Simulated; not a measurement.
# InNi, a composed functional: a self-consistent calculation at fixed positions

Program: an electronic-structure code (development build), plane waves with its own PAW datasets. The cell is a known structure type with other elements put in, at an estimated volume. It was generated, and needn't be a real material.

## Input

Lengths are in Å, energies in eV and positions fractional. Keys for the starting density, mixing and convergence are left out.

```yaml
crystal:
  lattice:
    - [3.104978, 0.0, 0.0]
    - [0.0, 3.104978, 0.0]
    - [0.0, 0.0, 3.104978]
  atoms:
    - { symbol: In, position: [0.5, 0.5, 0.5] }
    - { symbol: Ni, position: [0.0, 0.0, 0.0] }
kpoints:
  mp_grid: { grid: [6, 6, 6], shift: [0.5, 0.5, 0.5] }
magnetization:
  spin_polarized: false
scf:
  occupations: { method: fermi_dirac, width: 0.0714 }
  lower_state_search: "off"
hamiltonian:
  pseudopotentials: { kind: paw }
  xc: { exchange: r2scan, correlation: pbesol }
basis:
  ecutwfc: 500
```

## Result

- Free energy: -11470.7845 eV per cell, -5735.3922 eV per atom (its zero depends on the PAW datasets)
- Energy extrapolated to zero smearing: -11470.7803 eV per cell
- Valence electrons: 31
- k-points at the start of the run: 10
- Spin: not polarised

Electrons near each atom are the smooth valence density's integral over a sphere (radii in Å: In 1.40, Ni 1.38). The spheres may overlap, only waves up to 11 Å⁻¹ are summed, and the values aren't ionic charges.

| Atom | Electrons |
|---|---|
| In 1 | 11.59 |
| Ni 2 | 17.76 |

Long-wave Fourier components of the smooth valence density, as its integral over the cell times exp(-iG·r), in electrons:

| h k l | d, Å | Re | Im |
|---|---|---|---|
| 0 0 1 | 3.105 | 6.13 | 0.00 |
| 0 1 0 | 3.105 | 6.13 | 0.00 |
| 1 0 0 | 3.105 | 6.13 | 0.00 |
| 0 1 1 | 2.196 | 16.7 | 0.00 |
| 0 1 -1 | 2.196 | 16.7 | 0.00 |
| 1 0 1 | 2.196 | 16.7 | 0.00 |
| 1 0 -1 | 2.196 | 16.7 | 0.00 |
| 1 1 0 | 2.196 | 16.7 | 0.00 |
| 1 -1 0 | 2.196 | 16.7 | 0.00 |
| 1 1 1 | 1.793 | 5.53 | 0.00 |
| 1 1 -1 | 1.793 | 5.53 | 0.00 |
| 1 -1 1 | 1.793 | 5.53 | 0.00 |
| 1 -1 -1 | 1.793 | 5.53 | 0.00 |
| 0 0 2 | 1.552 | 11.3 | 0.00 |

This state isn't known to be the ground state.
